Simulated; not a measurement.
# CH4, PBE: a self-consistent calculation at fixed positions

Program: an electronic-structure code (development build), plane waves with its own PAW datasets. The system is an isolated atom, molecule or cluster in a periodic box.

## Input

Lengths are in Å, energies in eV and positions fractional. Keys for the starting density, mixing and convergence are left out.

```yaml
crystal:
  lattice:
    - [8.778223, 0.0, 0.0]
    - [0.0, 8.69127, 0.0]
    - [0.0, 0.0, 8.807527]
  atoms:
    - { symbol: C, position: [0.505627159, 0.51097963, 0.480395447] }
    - { symbol: H, position: [0.503747272, 0.414532178, 0.409060475] }
    - { symbol: H, position: [0.410426044, 0.585467822, 0.431521365] }
    - { symbol: H, position: [0.470096426, 0.477190886, 0.590939525] }
    - { symbol: H, position: [0.589573956, 0.567621536, 0.485652357] }
kpoints:
  mp_grid: { grid: [1, 1, 1], shift: [0.0, 0.0, 0.0] }
magnetization:
  spin_polarized: false
scf:
  occupations: { method: fermi_dirac }
  lower_state_search: "off"
hamiltonian:
  pseudopotentials: { kind: paw }
  xc: pbe
basis:
  ecutwfc: 420
```

## Result

- Free energy: -314.5128 eV per cell, -62.9026 eV per atom (its zero depends on the PAW datasets)
- Energy extrapolated to zero smearing: -314.5128 eV per cell
- Valence electrons: 8
- k-points at the start of the run: 1
- Spin: not polarised

Electrons near each atom are the smooth valence density's integral over a sphere (radii in Å: C 1.06, H 0.66). The spheres may overlap, only waves up to 11 Å⁻¹ are summed, and the values aren't ionic charges.

| Atom | Electrons |
|---|---|
| C 1 | 4.86 |
| H 2 | 0.92 |
| H 3 | 0.81 |
| H 4 | 0.90 |
| H 5 | 1.18 |

Long-wave Fourier components of the smooth valence density, as its integral over the cell times exp(-iG·r), in electrons:

| h k l | d, Å | Re | Im |
|---|---|---|---|
| 0 0 1 | 8.807 | -7.16 | -0.94 |
| 1 0 0 | 8.778 | -7.26 | -0.02 |
| 0 1 0 | 8.691 | -7.20 | 0.52 |
| 1 0 1 | 6.218 | 6.47 | 0.79 |
| 1 0 -1 | 6.218 | 6.53 | -0.87 |
| 0 1 1 | 6.186 | 6.54 | 0.25 |
| 0 1 -1 | 6.186 | 6.38 | -1.30 |
| 1 1 0 | 6.176 | 6.59 | -0.38 |
| 1 -1 0 | 6.176 | 6.51 | 0.37 |
| 1 1 1 | 5.057 | -5.94 | -0.32 |
| 1 1 -1 | 5.057 | -5.87 | 1.23 |
| 1 -1 1 | 5.057 | -5.81 | -0.94 |
| 1 -1 -1 | 5.057 | -5.93 | 0.26 |
| 0 0 2 | 4.404 | 5.14 | 1.52 |

This state isn't known to be the ground state.
